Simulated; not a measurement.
# Sr2CuN2Cl2, r2SCAN +U: a self-consistent calculation at fixed positions

Program: an electronic-structure code (development build), plane waves with its own PAW datasets. The cell is a known structure type with other elements put in, at an estimated volume. It was generated, and needn't be a real material.

## Input

Lengths are in Å, energies in eV and positions fractional. Keys for the starting density, mixing and convergence are left out.

```yaml
crystal:
  lattice:
    - [0.0, 3.973449, 0.0]
    - [3.973449, 0.0, 0.0]
    - [1.986725, 1.986725, -7.805954]
  atoms:
    - { symbol: Sr, position: [0.3922, 0.3922, 0.2156] }
    - { symbol: Sr, position: [0.6078, 0.6078, 0.7844] }
    - { symbol: Cu, position: [0.0, 0.0, 0.0], spin: 0.3 }
    - { symbol: "N", position: [0.5, 0.0, 0.0] }
    - { symbol: "N", position: [0.0, 0.5, 0.0] }
    - { symbol: Cl, position: [0.1832, 0.1832, 0.6336] }
    - { symbol: Cl, position: [0.8168, 0.8168, 0.3664] }
kpoints:
  mp_grid: { grid: [5, 5, 3], shift: [0.0, 0.0, 0.5] }
magnetization:
  spin_polarized: true
scf:
  occupations: { method: fermi_dirac, width: 0.0261 }
hamiltonian:
  pseudopotentials: { kind: paw }
  xc: r2scan
  hubbard:
    projectors: all-electron-ortho-atomic
    sites: [{ species: Cu, l: d, u_eff: 2.46 }]
    double_counting: amf
basis:
  ecutwfc: 500
```

## Result

- Free energy: -16685.8891 eV per cell, -2383.6984 eV per atom (its zero depends on the PAW datasets)
- Energy extrapolated to zero smearing: -16685.8851 eV per cell
- Valence electrons: 63
- k-points at the start of the run: 24
- Spin: collinear
- Total spin moment of the cell: about -1.4 μB

Electrons near each atom are the smooth valence density's integral over a sphere (radii in Å: Sr 1.40, Cu 1.40, N 1.02, Cl 1.28). The spheres may overlap, only waves up to 11 Å⁻¹ are summed, and the values aren't ionic charges. The spin moments are the program's own, from other spheres that don't overlap.

| Atom | Electrons | Spin moment, μB |
|---|---|---|
| Sr 1 | 8.11 | -0.01 |
| Sr 2 | 8.11 | -0.01 |
| Cu 3 | 19.04 | -0.04 |
| N 4 | 4.73 | -0.55 |
| N 5 | 4.73 | -0.55 |
| Cl 6 | 6.27 | 0.00 |
| Cl 7 | 6.27 | 0.00 |

Eigenvalues of the Hubbard occupation matrices (spin up; spin down):

- Cu 3 3d: 0.78 0.96 0.97 0.97 0.98; 0.70 0.98 1.00 1.00 1.00

Long-wave Fourier components of the smooth valence density, as its integral over the cell times exp(-iG·r), in electrons:

| h k l | d, Å | Re | Im |
|---|---|---|---|
| 0 0 1 | 7.806 | 22.8 | 0.00 |
| 0 0 2 | 3.903 | 12.1 | 0.00 |
| 0 1 0 | 3.851 | 10.3 | 0.00 |
| 0 1 1 | 3.851 | 10.3 | 0.00 |
| 1 0 0 | 3.851 | 10.3 | 0.00 |
| 1 0 1 | 3.851 | 10.3 | 0.00 |
| 0 1 2 | 3.158 | 11.8 | 0.00 |
| 0 1 -1 | 3.158 | 11.8 | 0.00 |
| 1 0 2 | 3.158 | 11.8 | 0.00 |
| 1 0 -1 | 3.158 | 11.8 | 0.00 |
| 1 -1 0 | 2.810 | 22.4 | 0.00 |
| 1 1 1 | 2.810 | 22.4 | 0.00 |
| 1 -1 1 | 2.644 | 5.30 | 0.00 |
| 1 -1 -1 | 2.644 | 5.30 | 0.00 |

This state isn't known to be the ground state.
